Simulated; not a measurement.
# Al4N4, r2SCAN: a self-consistent calculation at fixed positions

Program: an electronic-structure code (development build), plane waves with its own PAW datasets. The cell is strained, with displaced atoms. It was generated, and needn't be a real material.

## Input

Lengths are in Å, energies in eV and positions fractional. Keys for the starting density, mixing and convergence are left out.

```yaml
crystal:
  lattice:
    - [4.599039, 2.566289, 0.060482]
    - [-1.570636, 2.631455, 0.018634]
    - [1.548368, 2.653733, 5.057596]
  atoms:
    - { symbol: Al, position: [0.168878, 0.476877, 0.993058], spin: 0.125 }
    - { symbol: Al, position: [0.69562, 0.005027, 0.991658], spin: 0.125 }
    - { symbol: Al, position: [0.104631, 0.746858, 0.484415], spin: 0.125 }
    - { symbol: Al, position: [0.567763, 0.252709, 0.500728], spin: 0.125 }
    - { symbol: "N", position: [0.489008, 0.79988, 0.387346], spin: 0.125 }
    - { symbol: "N", position: [0.959197, 0.314986, 0.382217], spin: 0.125 }
    - { symbol: "N", position: [0.403515, 0.067219, 0.886825], spin: 0.125 }
    - { symbol: "N", position: [0.903177, 0.557261, 0.876016], spin: 0.125 }
kpoints:
  mp_grid: { grid: [4, 6, 4], shift: [0.5, 0.0, 0.5] }
magnetization:
  spin_polarized: true
scf:
  occupations: { method: fermi_dirac, width: 0.0406 }
hamiltonian:
  pseudopotentials: { kind: paw }
  xc: r2scan
basis:
  ecutwfc: 500
total_charge: 1.0
```

## Result

- Free energy: -3720.0167 eV per cell, -465.0021 eV per atom (its zero depends on the PAW datasets)
- Energy extrapolated to zero smearing: -3720.0086 eV per cell
- Valence electrons: 31
- k-points at the start of the run: 48
- Spin: collinear
- Total spin moment of the cell: about 0.8 μB

Electrons near each atom are the smooth valence density's integral over a sphere (radii in Å: Al 1.40, N 1.02). The spheres may overlap, only waves up to 11 Å⁻¹ are summed, and the values aren't ionic charges. The spin moments are the program's own, from other spheres that don't overlap.

| Atom | Electrons | Spin moment, μB |
|---|---|---|
| Al 1 | 3.46 | 0.00 |
| Al 2 | 3.49 | 0.00 |
| Al 3 | 3.25 | 0.00 |
| Al 4 | 3.79 | 0.00 |
| N 5 | 5.23 | 0.06 |
| N 6 | 5.06 | 0.27 |
| N 7 | 5.09 | 0.22 |
| N 8 | 5.21 | 0.09 |

Long-wave Fourier components of the smooth valence density, as its integral over the cell times exp(-iG·r), in electrons:

| h k l | d, Å | Re | Im |
|---|---|---|---|
| 0 0 1 | 5.017 | -0.13 | 0.15 |
| 1 0 1 | 4.706 | 0.79 | -0.23 |
| 1 0 0 | 4.617 | -0.13 | 0.68 |
| 0 1 1 | 2.940 | 0.41 | -0.52 |
| 0 1 0 | 2.919 | -0.48 | -0.10 |
| 1 0 2 | 2.853 | -1.27 | -0.27 |
| 1 0 -1 | 2.794 | -0.08 | -0.60 |
| 1 -1 0 | 2.682 | -7.23 | 0.17 |
| 2 0 1 | 2.632 | -6.06 | 0.54 |
| 1 1 1 | 2.614 | -7.23 | 0.27 |
| 0 0 2 | 2.508 | 1.93 | 12.2 |
| 1 -1 1 | 2.366 | 6.23 | -6.96 |
| 1 -1 -1 | 2.364 | -6.43 | -6.54 |
| 2 0 2 | 2.353 | -6.10 | 7.37 |

This state isn't known to be the ground state.
